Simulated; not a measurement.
# Cl4OsAl2Cr2Na2, r2SCAN: a self-consistent calculation at fixed positions

Program: an electronic-structure code (development build), plane waves with its own PAW datasets. The cell is a stack of two films. It was generated, and needn't be a real material.

## Input

Lengths are in Å, energies in eV and positions fractional. Keys for the starting density, mixing and convergence are left out.

```yaml
crystal:
  lattice:
    - [3.880468, -0.011181, -0.002787]
    - [0.019064, -6.581245, 0.045743]
    - [-0.007605, -0.073201, 10.608782]
  atoms:
    - { symbol: Cl, position: [0.786365, 0.696607, 0.312667] }
    - { symbol: Cl, position: [0.779715, 0.084182, 0.159024] }
    - { symbol: Os, position: [0.352518, 0.895564, 0.212584], spin: 2.0 }
    - { symbol: Cl, position: [0.264023, 0.170359, 0.357556] }
    - { symbol: Cl, position: [0.30039, 0.622776, 0.105831] }
    - { symbol: Al, position: [0.013103, 0.423013, 0.612531] }
    - { symbol: Al, position: [0.515353, 0.45653, 0.855313] }
    - { symbol: Cr, position: [0.521837, 0.631591, 0.602934], spin: 3.0 }
    - { symbol: Cr, position: [0.009382, 0.209201, 0.855097], spin: 3.0 }
    - { symbol: Na, position: [0.49883, 0.051237, 0.630119] }
    - { symbol: Na, position: [0.038683, 0.795671, 0.855232] }
kpoints:
  mp_grid: { grid: [5, 3, 2], shift: [0.0, 0.5, 0.0] }
magnetization:
  spin_polarized: true
scf:
  occupations: { method: fermi_dirac }
hamiltonian:
  pseudopotentials: { kind: paw }
  xc: r2scan
basis:
  ecutwfc: 500
```

## Result

- Free energy: -26552.2789 eV per cell, -2413.8435 eV per atom (its zero depends on the PAW datasets)
- Energy extrapolated to zero smearing: -26552.2040 eV per cell
- Valence electrons: 96
- k-points at the start of the run: 16
- Spin: collinear
- Total spin moment of the cell: about 9.6 μB

Electrons near each atom are the smooth valence density's integral over a sphere (radii in Å: Cl 1.28, Os 1.40, Al 1.40, Cr 1.40, Na 1.40). The spheres may overlap, only waves up to 11 Å⁻¹ are summed, and the values aren't ionic charges. The spin moments are the program's own, from other spheres that don't overlap.

| Atom | Electrons | Spin moment, μB |
|---|---|---|
| Cl 1 | 6.24 | -0.01 |
| Cl 2 | 6.41 | 0.04 |
| Os 3 | 15.06 | 0.40 |
| Cl 4 | 6.24 | 0.03 |
| Cl 5 | 6.40 | 0.05 |
| Al 6 | 2.05 | -0.03 |
| Al 7 | 1.94 | -0.05 |
| Cr 8 | 13.08 | 3.54 |
| Cr 9 | 12.99 | 3.76 |
| Na 10 | 8.28 | 0.03 |
| Na 11 | 8.31 | 0.02 |

Long-wave Fourier components of the smooth valence density, as its integral over the cell times exp(-iG·r), in electrons:

| h k l | d, Å | Re | Im |
|---|---|---|---|
| 0 0 1 | 10.608 | 2.14 | -0.12 |
| 0 1 0 | 6.581 | 13.5 | 10.7 |
| 0 1 1 | 5.627 | 15.4 | -13.2 |
| 0 1 -1 | 5.558 | -3.92 | 7.00 |
| 0 0 2 | 5.304 | -20.4 | -7.12 |
| 0 1 2 | 4.158 | 0.57 | -1.79 |
| 0 1 -2 | 4.102 | -27.6 | -5.02 |
| 1 0 0 | 3.880 | -6.86 | -9.79 |
| 1 0 -1 | 3.646 | 25.9 | -12.2 |
| 1 0 1 | 3.643 | 14.5 | 3.70 |
| 0 0 3 | 3.536 | -11.8 | 24.8 |
| 1 1 0 | 3.351 | 3.19 | -17.1 |
| 1 -1 0 | 3.334 | -1.51 | 6.86 |
| 0 2 0 | 3.290 | -9.39 | -17.8 |

This state isn't known to be the ground state.
